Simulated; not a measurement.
# Ge2O10Li2Ta2, r2SCAN: a self-consistent calculation at fixed positions

Program: an electronic-structure code (development build), plane waves with its own PAW datasets. The cell is strained, with displaced atoms. It was generated, and needn't be a real material.

## Input

Lengths are in Å, energies in eV and positions fractional. Keys for the starting density, mixing and convergence are left out.

```yaml
crystal:
  lattice:
    - [3.744809, 4.008636, -0.00421]
    - [3.696667, -3.963697, -0.107396]
    - [3.727386, -0.060978, -6.628799]
  atoms:
    - { symbol: Ge, position: [0.359653, 0.613731, 0.753934] }
    - { symbol: Ge, position: [0.633978, 0.332302, 0.277016] }
    - { symbol: O, position: [0.72928, 0.695786, 0.643156] }
    - { symbol: O, position: [0.341048, 0.289374, 0.827509] }
    - { symbol: O, position: [0.290739, 0.30979, 0.34166] }
    - { symbol: O, position: [0.680975, 0.712587, 0.161372] }
    - { symbol: O, position: [0.243176, 0.787106, 0.941969] }
    - { symbol: O, position: [0.238564, 0.76957, 0.558888] }
    - { symbol: O, position: [0.768999, 0.245595, 0.061061] }
    - { symbol: O, position: [0.753482, 0.237778, 0.435703] }
    - { symbol: O, position: [0.07458, 0.935759, 0.248017] }
    - { symbol: O, position: [0.914158, 0.077441, 0.755614] }
    - { symbol: Li, position: [0.301103, 0.673719, 0.252512] }
    - { symbol: Li, position: [0.694445, 0.291974, 0.742076] }
    - { symbol: Ta, position: [0.015077, 0.995462, 0.013473] }
    - { symbol: Ta, position: [0.000958, 0.01245, 0.501136] }
kpoints:
  mp_grid: { grid: [4, 4, 3], shift: [0.5, 0.0, 0.5] }
magnetization:
  spin_polarized: false
scf:
  occupations: { method: gaussian, width: 0.0196 }
  lower_state_search: "off"
hamiltonian:
  pseudopotentials: { kind: paw }
  xc: r2scan
basis:
  ecutwfc: 500
```

## Result

- Free energy: -34601.5133 eV per cell, -2162.5946 eV per atom (its zero depends on the PAW datasets)
- Energy extrapolated to zero smearing: -34601.5133 eV per cell
- Valence electrons: 120
- k-points at the start of the run: 24
- Spin: not polarised

Electrons near each atom are the smooth valence density's integral over a sphere (radii in Å: Ge 1.40, O 0.95, Li 1.40, Ta 1.40). The spheres may overlap, only waves up to 11 Å⁻¹ are summed, and the values aren't ionic charges.

| Atom | Electrons |
|---|---|
| Ge 1 | 14.59 |
| Ge 2 | 15.51 |
| O 3 | 5.83 |
| O 4 | 5.97 |
| O 5 | 5.92 |
| O 6 | 5.78 |
| O 7 | 5.82 |
| O 8 | 5.81 |
| O 9 | 5.78 |
| O 10 | 6.11 |
| O 11 | 5.90 |
| O 12 | 5.81 |
| Li 13 | 3.66 |
| Li 14 | 4.09 |
| Ta 15 | 12.14 |
| Ta 16 | 12.08 |

Long-wave Fourier components of the smooth valence density, as its integral over the cell times exp(-iG·r), in electrons:

| h k l | d, Å | Re | Im |
|---|---|---|---|
| 0 0 1 | 6.571 | -2.56 | -1.05 |
| 1 0 0 | 5.062 | 6.05 | -0.27 |
| 0 1 1 | 5.052 | -13.3 | -0.26 |
| 1 0 1 | 5.042 | 15.7 | -3.25 |
| 0 1 0 | 4.949 | 8.73 | -3.58 |
| 1 -1 0 | 3.985 | 15.6 | -1.34 |
| 1 1 1 | 3.720 | -1.44 | -2.06 |
| 0 1 2 | 3.453 | 43.0 | 0.78 |
| 1 -1 -1 | 3.447 | 20.1 | -1.04 |
| 1 0 -1 | 3.429 | -13.3 | -1.45 |
| 1 0 2 | 3.410 | 37.6 | -4.47 |
| 1 -1 1 | 3.369 | -20.1 | 1.97 |
| 0 1 -1 | 3.356 | 15.5 | 4.61 |
| 0 0 2 | 3.285 | -12.8 | 1.94 |

This state isn't known to be the ground state.
